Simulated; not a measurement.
# Hf2V4, r2SCAN: a self-consistent calculation at fixed positions

Program: an electronic-structure code (development build), plane waves with its own PAW datasets. The cell is a known structure type with other elements put in, then strained and with its atoms displaced. It was generated, and needn't be a real material.

## Input

Lengths are in Å, energies in eV and positions fractional. Keys for the starting density, mixing and convergence are left out.

```yaml
crystal:
  lattice:
    - [0.032829, 3.69451, 3.712795]
    - [3.699408, -0.00083, 3.746453]
    - [3.678181, 3.706941, 0.020398]
  atoms:
    - { symbol: Hf, position: [0.996184, 0.0094, 0.985069] }
    - { symbol: Hf, position: [0.236073, 0.250101, 0.238381] }
    - { symbol: V, position: [0.632821, 0.610023, 0.640102] }
    - { symbol: V, position: [0.119052, 0.626413, 0.615366] }
    - { symbol: V, position: [0.617615, 0.62256, 0.128207] }
    - { symbol: V, position: [0.60714, 0.141679, 0.625229] }
kpoints:
  mp_grid: { grid: [4, 4, 4], shift: [0.0, 0.0, 0.0] }
magnetization:
  spin_polarized: false
scf:
  occupations: { method: tetrahedron }
  lower_state_search: "off"
hamiltonian:
  pseudopotentials: { kind: paw }
  xc: r2scan
basis:
  ecutwfc: 500
```

## Result

- Free energy: -43133.9147 eV per cell, -7188.9858 eV per atom (its zero depends on the PAW datasets)
- Valence electrons: 104
- k-points at the start of the run: 36
- Spin: not polarised

Electrons near each atom are the smooth valence density's integral over a sphere (radii in Å: Hf 1.40, V 1.40). The spheres may overlap, only waves up to 11 Å⁻¹ are summed, and the values aren't ionic charges.

| Atom | Electrons |
|---|---|
| Hf 1 | 23.96 |
| Hf 2 | 23.96 |
| V 3 | 12.38 |
| V 4 | 12.40 |
| V 5 | 12.38 |
| V 6 | 12.38 |

Long-wave Fourier components of the smooth valence density, as its integral over the cell times exp(-iG·r), in electrons:

| h k l | d, Å | Re | Im |
|---|---|---|---|
| 0 1 0 | 4.291 | 4.83 | -9.17 |
| 1 1 1 | 4.290 | 4.42 | 6.04 |
| 0 0 1 | 4.258 | 8.01 | -4.30 |
| 1 0 0 | 4.239 | 7.76 | -6.39 |
| 1 1 0 | 3.719 | 0.75 | -2.38 |
| 1 0 1 | 3.701 | -1.40 | -0.72 |
| 0 1 1 | 3.672 | 1.60 | -0.77 |
| 1 2 1 | 2.632 | 31.4 | 3.94 |
| 0 1 -1 | 2.628 | 31.2 | -2.15 |
| 2 1 1 | 2.619 | 30.9 | 6.48 |
| 1 1 2 | 2.611 | 30.8 | 8.03 |
| 1 -1 0 | 2.603 | 31.3 | -0.09 |
| 1 0 -1 | 2.594 | 31.1 | 0.00 |
| 1 2 0 | 2.250 | 21.1 | 21.8 |

This state isn't known to be the ground state.
